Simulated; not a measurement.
# Mg2Mn2O6, PBEsol: a self-consistent calculation at fixed positions

Program: an electronic-structure code (development build), plane waves with its own PAW datasets. The cell is a known structure type with other elements put in, at an estimated volume. It was generated, and needn't be a real material.

## Input

Lengths are in Å, energies in eV and positions fractional. Keys for the starting density, mixing and convergence are left out.

```yaml
crystal:
  lattice:
    - [2.512973, -4.352594, 0.0]
    - [-2.512973, 1.450861, 4.606955]
    - [-2.512973, -4.352594, 0.0]
  atoms:
    - { symbol: Mg, position: [0.71126, 0.06689, 0.64437], spin: 0.0 }
    - { symbol: Mg, position: [0.28874, 0.93311, 0.35563], spin: 0.0 }
    - { symbol: Mn, position: [0.28992, 0.43488, 0.85504], spin: 4.5 }
    - { symbol: Mn, position: [0.71008, 0.56512, 0.14496], spin: -4.5 }
    - { symbol: O, position: [0.78692, 0.73923, 0.43769], spin: 0.0 }
    - { symbol: O, position: [0.17692, 0.73923, 0.77539], spin: 0.0 }
    - { symbol: O, position: [0.51462, 0.73923, 0.04769], spin: 0.0 }
    - { symbol: O, position: [0.21308, 0.26077, 0.56231], spin: 0.0 }
    - { symbol: O, position: [0.82308, 0.26077, 0.22461], spin: 0.0 }
    - { symbol: O, position: [0.48538, 0.26077, 0.95231], spin: 0.0 }
kpoints:
  mp_grid: { grid: [5, 4, 4], shift: [0.5, 0.0, 0.0] }
magnetization:
  spin_polarized: true
scf:
  occupations: { method: gaussian, width: 0.1785 }
hamiltonian:
  pseudopotentials: { kind: paw }
  xc: pbesol
basis:
  ecutwfc: 420
```

## Result

- Free energy: -14932.6810 eV per cell, -1493.2681 eV per atom (its zero depends on the PAW datasets)
- Energy extrapolated to zero smearing: -14932.6810 eV per cell
- Valence electrons: 86
- k-points at the start of the run: 42
- Spin: collinear
- Total spin moment of the cell: about 0.0 μB

Electrons near each atom are the smooth valence density's integral over a sphere (radii in Å: Mg 1.40, Mn 1.40, O 0.95). The spheres may overlap, only waves up to 11 Å⁻¹ are summed, and the values aren't ionic charges. The spin moments are the program's own, from other spheres that don't overlap.

| Atom | Electrons | Spin moment, μB |
|---|---|---|
| Mg 1 | 9.66 | 0.00 |
| Mg 2 | 9.66 | 0.00 |
| Mn 3 | 15.47 | 2.34 |
| Mn 4 | 15.47 | -2.34 |
| O 5 | 5.69 | -0.05 |
| O 6 | 5.69 | -0.05 |
| O 7 | 5.69 | -0.05 |
| O 8 | 5.69 | 0.05 |
| O 9 | 5.69 | 0.05 |
| O 10 | 5.69 | 0.05 |

Long-wave Fourier components of the smooth valence density, as its integral over the cell times exp(-iG·r), in electrons:

| h k l | d, Å | Re | Im |
|---|---|---|---|
| 0 1 0 | 4.607 | -9.72 | 0.00 |
| 1 0 1 | 4.152 | 6.70 | 0.00 |
| 1 -1 0 | 4.152 | 6.70 | 0.00 |
| 0 0 1 | 4.152 | 6.70 | 0.00 |
| 0 1 1 | 3.683 | -12.5 | 0.00 |
| 1 0 0 | 3.683 | -12.5 | 0.00 |
| 1 -1 1 | 3.683 | -12.5 | 0.00 |
| 1 1 1 | 2.706 | -26.2 | 0.00 |
| 1 -2 0 | 2.706 | -26.2 | 0.00 |
| 0 1 -1 | 2.706 | -26.2 | 0.00 |
| 1 0 2 | 2.513 | 20.0 | 0.00 |
| 2 -1 1 | 2.513 | 20.0 | 0.00 |
| 1 -1 -1 | 2.513 | 20.0 | 0.00 |
| 0 2 1 | 2.333 | -1.57 | 0.00 |

This state isn't known to be the ground state.
